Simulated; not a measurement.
# F5KVCs2, r2SCAN: a self-consistent calculation at fixed positions

Program: an electronic-structure code (development build), plane waves with its own PAW datasets. The cell is a crystal's, with a point defect. It was generated, and needn't be a real material.

## Input

Lengths are in Å, energies in eV and positions fractional. Keys for the starting density, mixing and convergence are left out.

```yaml
crystal:
  lattice:
    - [-0.068098, 4.51851, 4.561876]
    - [4.435485, -0.093146, 4.586924]
    - [4.341596, 4.44967, 0.000742]
  atoms:
    - { symbol: F, position: [0.794685, 0.228924, 0.211805] }
    - { symbol: F, position: [0.236619, 0.763477, 0.818684] }
    - { symbol: F, position: [0.787109, 0.223805, 0.785552] }
    - { symbol: F, position: [0.19324, 0.222973, 0.80452] }
    - { symbol: F, position: [0.79601, 0.765251, 0.202392] }
    - { symbol: K, position: [0.521909, 0.490971, 0.508715] }
    - { symbol: V, position: [0.983599, 0.012713, 0.987003] }
    - { symbol: Cs, position: [0.265853, 0.243729, 0.252043] }
    - { symbol: Cs, position: [0.730294, 0.774024, 0.733129] }
kpoints:
  mp_grid: { grid: [4, 4, 4], shift: [0.0, 0.0, 0.0] }
magnetization:
  spin_polarized: false
scf:
  occupations: { method: cold, width: 0.2627 }
  lower_state_search: "off"
hamiltonian:
  pseudopotentials: { kind: paw }
  xc: r2scan
basis:
  ecutwfc: 500
```

## Result

- Free energy: -19889.3706 eV per cell, -2209.9301 eV per atom (its zero depends on the PAW datasets)
- Energy extrapolated to zero smearing: -19889.3328 eV per cell
- Valence electrons: 75
- k-points at the start of the run: 36
- Spin: not polarised

Electrons near each atom are the smooth valence density's integral over a sphere (radii in Å: F 0.96, K 1.40, V 1.40, Cs 1.40). The spheres may overlap, only waves up to 11 Å⁻¹ are summed, and the values aren't ionic charges.

| Atom | Electrons |
|---|---|
| F 1 | 6.75 |
| F 2 | 6.76 |
| F 3 | 6.80 |
| F 4 | 6.75 |
| F 5 | 6.74 |
| K 6 | 7.90 |
| V 7 | 13.04 |
| Cs 8 | 6.69 |
| Cs 9 | 6.69 |

Long-wave Fourier components of the smooth valence density, as its integral over the cell times exp(-iG·r), in electrons:

| h k l | d, Å | Re | Im |
|---|---|---|---|
| 0 1 0 | 5.287 | 9.09 | -7.68 |
| 1 0 0 | 5.249 | 10.5 | 8.36 |
| 1 1 1 | 5.142 | 11.6 | 7.74 |
| 0 0 1 | 5.140 | 12.8 | 6.98 |
| 1 1 0 | 4.574 | 13.9 | -2.04 |
| 1 0 1 | 4.528 | 25.7 | 0.44 |
| 0 1 1 | 4.420 | 13.8 | 0.70 |
| 0 1 -1 | 3.226 | 16.0 | -2.86 |
| 1 -1 0 | 3.222 | 15.5 | 4.46 |
| 2 1 1 | 3.210 | 16.1 | -0.65 |
| 1 2 1 | 3.188 | 4.85 | -0.73 |
| 1 0 -1 | 3.170 | 7.06 | -0.94 |
| 1 1 2 | 3.107 | 16.8 | 6.40 |
| 1 2 0 | 2.765 | -2.20 | -6.19 |

This state isn't known to be the ground state.
